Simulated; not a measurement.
# Bi4RhS7, PBEsol with spin-orbit coupling: a self-consistent calculation at fixed positions

Program: an electronic-structure code (development build), plane waves with its own PAW datasets. The cell is a known structure type with other elements put in, then strained and with its atoms displaced. It was generated, and needn't be a real material.

## Input

Lengths are in Å, energies in eV and positions fractional. Keys for the starting density, mixing and convergence are left out.

```yaml
crystal:
  lattice:
    - [-0.001701, 3.957006, -0.051335]
    - [6.582821, -1.981238, 0.132112]
    - [2.837331, 0.146886, -11.378636]
  atoms:
    - { symbol: Bi, position: [0.143502, 0.280536, 0.061106] }
    - { symbol: Bi, position: [0.866913, 0.770683, 0.923174] }
    - { symbol: Bi, position: [0.316786, 0.639919, 0.319448] }
    - { symbol: Bi, position: [0.699642, 0.355541, 0.655452] }
    - { symbol: Rh, position: [0.008891, 0.992278, 0.477718] }
    - { symbol: S, position: [0.005486, 0.966755, 0.278824] }
    - { symbol: S, position: [0.037331, 0.065506, 0.698993] }
    - { symbol: S, position: [0.263023, 0.512413, 0.856212] }
    - { symbol: S, position: [0.802272, 0.521421, 0.138689] }
    - { symbol: S, position: [0.293935, 0.671081, 0.544716] }
    - { symbol: S, position: [0.661989, 0.297474, 0.466543] }
    - { symbol: S, position: [0.53873, 0.987447, 0.009715] }
kpoints:
  mp_grid: { grid: [5, 3, 2], shift: [0.5, 0.0, 0.0] }
magnetization:
  noncollinear: true
  spin_orbit: true
scf:
  occupations: { method: gaussian, width: 0.0769 }
hamiltonian:
  pseudopotentials: { kind: paw_fr }
  xc: pbesol
basis:
  ecutwfc: 420
```

## Result

- Free energy: -61667.0766 eV per cell, -5138.9231 eV per atom (its zero depends on the PAW datasets)
- Energy extrapolated to zero smearing: -61667.0708 eV per cell
- Valence electrons: 119
- k-points at the start of the run: 16
- Spin: spinor wavefunctions, with every site's spin moment under 0.01 μB

Electrons near each atom are the smooth valence density's integral over a sphere (radii in Å: Bi 1.40, Rh 1.40, S 1.32). The spheres may overlap, only waves up to 11 Å⁻¹ are summed, and the values aren't ionic charges.

| Atom | Electrons |
|---|---|
| Bi 1 | 12.76 |
| Bi 2 | 12.75 |
| Bi 3 | 12.64 |
| Bi 4 | 12.88 |
| Rh 5 | 15.84 |
| S 6 | 5.19 |
| S 7 | 5.19 |
| S 8 | 5.24 |
| S 9 | 5.23 |
| S 10 | 5.14 |
| S 11 | 5.28 |
| S 12 | 5.24 |

Long-wave Fourier components of the smooth valence density, as its integral over the cell times exp(-iG·r), in electrons:

| h k l | d, Å | Re | Im |
|---|---|---|---|
| 0 0 1 | 11.420 | -5.45 | -2.14 |
| 0 1 0 | 6.412 | -0.70 | 0.75 |
| 0 1 1 | 6.225 | -0.33 | 1.40 |
| 0 0 2 | 5.710 | 20.4 | 1.26 |
| 0 1 -1 | 5.118 | -14.7 | 2.90 |
| 0 1 2 | 4.843 | -13.3 | 3.65 |
| 0 1 -2 | 3.853 | 39.8 | -8.52 |
| 0 0 3 | 3.807 | 9.11 | 0.77 |
| 1 -1 0 | 3.788 | 14.9 | 1.90 |
| 1 0 0 | 3.773 | 19.4 | -1.38 |
| 1 0 1 | 3.684 | -13.6 | -0.84 |
| 0 1 3 | 3.657 | -30.7 | -8.69 |
| 1 -1 -1 | 3.641 | -6.94 | 5.69 |
| 1 -1 1 | 3.551 | 15.2 | 4.55 |

This state isn't known to be the ground state.
